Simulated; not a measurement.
# Mg2Sb2Ba, r2SCAN0: a self-consistent calculation at fixed positions

Program: an electronic-structure code (development build), plane waves with its own PAW datasets. The cell is strained, with displaced atoms. It was generated, and needn't be a real material.

## Input

Lengths are in Å, energies in eV and positions fractional. Keys for the starting density, mixing and convergence are left out.

```yaml
crystal:
  lattice:
    - [2.379932, 4.191539, 0.023538]
    - [-2.461142, 4.238426, 0.023882]
    - [-0.000584, 0.046492, 8.192501]
  atoms:
    - { symbol: Mg, position: [0.391091, 0.319933, 0.625175] }
    - { symbol: Mg, position: [0.616012, 0.693188, 0.38912] }
    - { symbol: Sb, position: [0.313418, 0.325586, 0.266885] }
    - { symbol: Sb, position: [0.67885, 0.661157, 0.735298] }
    - { symbol: Ba, position: [0.970356, 0.006083, 0.995724] }
kpoints:
  mp_grid: { grid: [3, 3, 1], shift: [0, 0, 0] }
magnetization:
  spin_polarized: false
scf:
  occupations: { method: fermi_dirac }
hamiltonian:
  pseudopotentials: { kind: paw }
  xc: r2scan0
basis:
  ecutwfc: 500
```

## Result

The hybrid ran on the mesh above. Its free energy and density were then corrected to a 4×4×3 mesh, by adding the change that an r2SCAN run showed between the two meshes.

- Free energy: -22820.1729 eV per cell, -4564.0346 eV per atom (its zero depends on the PAW datasets)
- Valence electrons: 60
- k-points at the start of the run: 5
- Spin: not polarised

Electrons near each atom are the smooth valence density's integral over a sphere (radii in Å: Mg 1.40, Sb 1.40, Ba 1.40). The spheres may overlap, only waves up to 11 Å⁻¹ are summed, and the values aren't ionic charges.

| Atom | Electrons |
|---|---|
| Mg 1 | 8.81 |
| Mg 2 | 8.81 |
| Sb 3 | 13.23 |
| Sb 4 | 13.27 |
| Ba 5 | 7.33 |

Long-wave Fourier components of the smooth valence density, as its integral over the cell times exp(-iG·r), in electrons:

| h k l | d, Å | Re | Im |
|---|---|---|---|
| 0 0 1 | 8.192 | -8.16 | 0.83 |
| 0 1 0 | 4.233 | -12.0 | -0.42 |
| 1 1 0 | 4.214 | -12.8 | 0.21 |
| 1 0 0 | 4.163 | -16.1 | 1.05 |
| 0 0 2 | 4.096 | -15.2 | 0.47 |
| 0 1 1 | 3.769 | 1.41 | -1.87 |
| 1 1 1 | 3.765 | 16.5 | 2.61 |
| 0 1 -1 | 3.752 | 18.9 | 0.62 |
| 1 1 -1 | 3.730 | 2.35 | -0.81 |
| 1 0 1 | 3.720 | 1.71 | -0.35 |
| 1 0 -1 | 3.703 | 26.3 | 1.41 |
| 1 1 2 | 2.954 | 23.4 | -0.92 |
| 0 1 2 | 2.952 | 1.57 | 2.13 |
| 0 1 -2 | 2.935 | 21.0 | 0.57 |

This state isn't known to be the ground state.
